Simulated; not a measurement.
# Rb2F6V, a composed functional: a self-consistent calculation at fixed positions

Program: an electronic-structure code (development build), plane waves with its own PAW datasets. The cell is a crystal's, with a point defect. It was generated, and needn't be a real material.

## Input

Lengths are in Å, energies in eV and positions fractional. Keys for the starting density, mixing and convergence are left out.

```yaml
crystal:
  lattice:
    - [-0.008089, 4.395403, 4.48879]
    - [4.559689, -0.016188, 4.496889]
    - [4.520723, 4.364536, 0.022778]
  atoms:
    - { symbol: Rb, position: [0.248663, 0.27414, 0.224251] }
    - { symbol: Rb, position: [0.750534, 0.782827, 0.712208] }
    - { symbol: F, position: [0.753036, 0.259601, 0.222334] }
    - { symbol: F, position: [0.233539, 0.764711, 0.253083] }
    - { symbol: F, position: [0.214561, 0.72289, 0.779027] }
    - { symbol: F, position: [0.777609, 0.25442, 0.789457] }
    - { symbol: F, position: [0.174808, 0.231889, 0.798881] }
    - { symbol: F, position: [0.798412, 0.774433, 0.26535] }
    - { symbol: V, position: [0.004983, 0.990798, 0.001464] }
kpoints:
  mp_grid: { grid: [4, 4, 4], shift: [0.5, 0.0, 0.0] }
magnetization:
  spin_polarized: false
scf:
  occupations: { method: gaussian, width: 0.2128 }
  lower_state_search: "off"
hamiltonian:
  pseudopotentials: { kind: paw }
  xc: { exchange: slater, correlation: lda }
basis:
  ecutwfc: 420
```

## Result

- Free energy: -13970.8007 eV per cell, -1552.3112 eV per atom (its zero depends on the PAW datasets)
- Energy extrapolated to zero smearing: -13970.6936 eV per cell
- Valence electrons: 73
- k-points at the start of the run: 32
- Spin: not polarised

Electrons near each atom are the smooth valence density's integral over a sphere (radii in Å: Rb 1.40, F 0.96, V 1.40). The spheres may overlap, only waves up to 11 Å⁻¹ are summed, and the values aren't ionic charges.

| Atom | Electrons |
|---|---|
| Rb 1 | 7.42 |
| Rb 2 | 7.43 |
| F 3 | 6.58 |
| F 4 | 6.58 |
| F 5 | 6.57 |
| F 6 | 6.61 |
| F 7 | 6.64 |
| F 8 | 6.63 |
| V 9 | 12.40 |

Long-wave Fourier components of the smooth valence density, as its integral over the cell times exp(-iG·r), in electrons:

| h k l | d, Å | Re | Im |
|---|---|---|---|
| 0 1 0 | 5.185 | 11.4 | 0.43 |
| 1 0 0 | 5.174 | 18.8 | 0.20 |
| 1 1 1 | 5.160 | 17.8 | -1.36 |
| 0 0 1 | 5.126 | 15.1 | -0.77 |
| 0 1 1 | 4.544 | 9.86 | -5.68 |
| 1 1 0 | 4.481 | 12.0 | 2.43 |
| 1 0 1 | 4.388 | 10.8 | -0.94 |
| 1 2 1 | 3.202 | 7.56 | -4.75 |
| 1 0 -1 | 3.180 | 8.17 | -4.76 |
| 1 -1 0 | 3.173 | 5.58 | 1.20 |
| 2 1 1 | 3.140 | 10.0 | 6.05 |
| 1 1 2 | 3.140 | 6.05 | 0.56 |
| 0 1 -1 | 3.130 | 5.48 | -4.83 |
| 0 2 1 | 2.740 | 9.07 | 0.58 |

This state isn't known to be the ground state.
